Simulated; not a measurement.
# Ti5Si10, PBE: a self-consistent calculation at fixed positions

Program: an electronic-structure code (development build), plane waves with its own PAW datasets. The cell is a slab in vacuum. It was generated, and needn't be a real material.

## Input

Lengths are in Å, energies in eV and positions fractional. Keys for the starting density, mixing and convergence are left out.

```yaml
crystal:
  lattice:
    - [3.632683, 0.0, 0.0]
    - [1.815695, 4.988014, 0.0]
    - [0.0, 0.0, 27.72367664]
  atoms:
    - { symbol: Ti, position: [0.147639, 0.193902, 0.32379415] }
    - { symbol: Ti, position: [0.417993, 0.595658, 0.40982284] }
    - { symbol: Ti, position: [0.729313, 0.9944, 0.49613743] }
    - { symbol: Ti, position: [0.05836, 0.392649, 0.58905168] }
    - { symbol: Ti, position: [0.346834, 0.799058, 0.67217026] }
    - { symbol: Si, position: [0.449216, 0.635088, 0.30659714] }
    - { symbol: Si, position: [0.757328, 0.016471, 0.39297435] }
    - { symbol: Si, position: [0.027845, 0.425613, 0.48655681] }
    - { symbol: Si, position: [0.319787, 0.82492, 0.57110737] }
    - { symbol: Si, position: [0.676054, 0.203353, 0.66084291] }
    - { symbol: Si, position: [0.886053, 0.759139, 0.33937873] }
    - { symbol: Si, position: [0.184511, 0.169553, 0.42563647] }
    - { symbol: Si, position: [0.460196, 0.566867, 0.51447475] }
    - { symbol: Si, position: [0.752446, 0.973626, 0.60131913] }
    - { symbol: Si, position: [0.056517, 0.361565, 0.69340286] }
kpoints:
  mp_grid: { grid: [5, 4, 1], shift: [0.5, 0.5, 0.0] }
magnetization:
  spin_polarized: false
scf:
  occupations: { method: fermi_dirac, width: 0.0352 }
  lower_state_search: "off"
hamiltonian:
  pseudopotentials: { kind: paw }
  xc: pbe
efield:
  axis: 3
  dipole_correction: true
basis:
  ecutwfc: 420
```

## Result

- Free energy: -18850.5535 eV per cell, -1256.7036 eV per atom (its zero depends on the PAW datasets)
- Energy extrapolated to zero smearing: -18850.5306 eV per cell
- Valence electrons: 100
- k-points at the start of the run: 10
- Spin: not polarised

Electrons near each atom are the smooth valence density's integral over a sphere (radii in Å: Ti 1.40, Si 1.40). The spheres may overlap, only waves up to 11 Å⁻¹ are summed, and the values aren't ionic charges.

| Atom | Electrons |
|---|---|
| Ti 1 | 10.68 |
| Ti 2 | 10.83 |
| Ti 3 | 10.83 |
| Ti 4 | 10.81 |
| Ti 5 | 10.70 |
| Si 6 | 3.72 |
| Si 7 | 4.31 |
| Si 8 | 4.25 |
| Si 9 | 4.27 |
| Si 10 | 4.19 |
| Si 11 | 4.32 |
| Si 12 | 4.15 |
| Si 13 | 4.33 |
| Si 14 | 4.31 |
| Si 15 | 3.62 |

Long-wave Fourier components of the smooth valence density, as its integral over the cell times exp(-iG·r), in electrons:

| h k l | d, Å | Re | Im |
|---|---|---|---|
| 0 0 1 | 27.724 | -71.1 | -0.66 |
| 0 0 2 | 13.862 | 13.2 | 0.42 |
| 0 0 3 | 9.241 | 21.3 | 0.20 |
| 0 0 4 | 6.931 | -14.1 | -0.04 |
| 0 0 5 | 5.545 | -7.82 | -0.98 |
| 0 1 0 | 4.988 | 0.78 | 0.10 |
| 0 1 1 | 4.909 | -5.08 | -0.22 |
| 0 1 -1 | 4.909 | 4.51 | -0.28 |
| 0 1 2 | 4.693 | 1.84 | 0.28 |
| 0 1 -2 | 4.693 | -2.35 | 0.42 |
| 0 0 6 | 4.621 | 12.7 | 1.64 |
| 0 1 3 | 4.389 | 5.59 | -0.03 |
| 0 1 -3 | 4.389 | -8.78 | 0.06 |
| 0 1 4 | 4.049 | -5.86 | 0.10 |

This state isn't known to be the ground state.
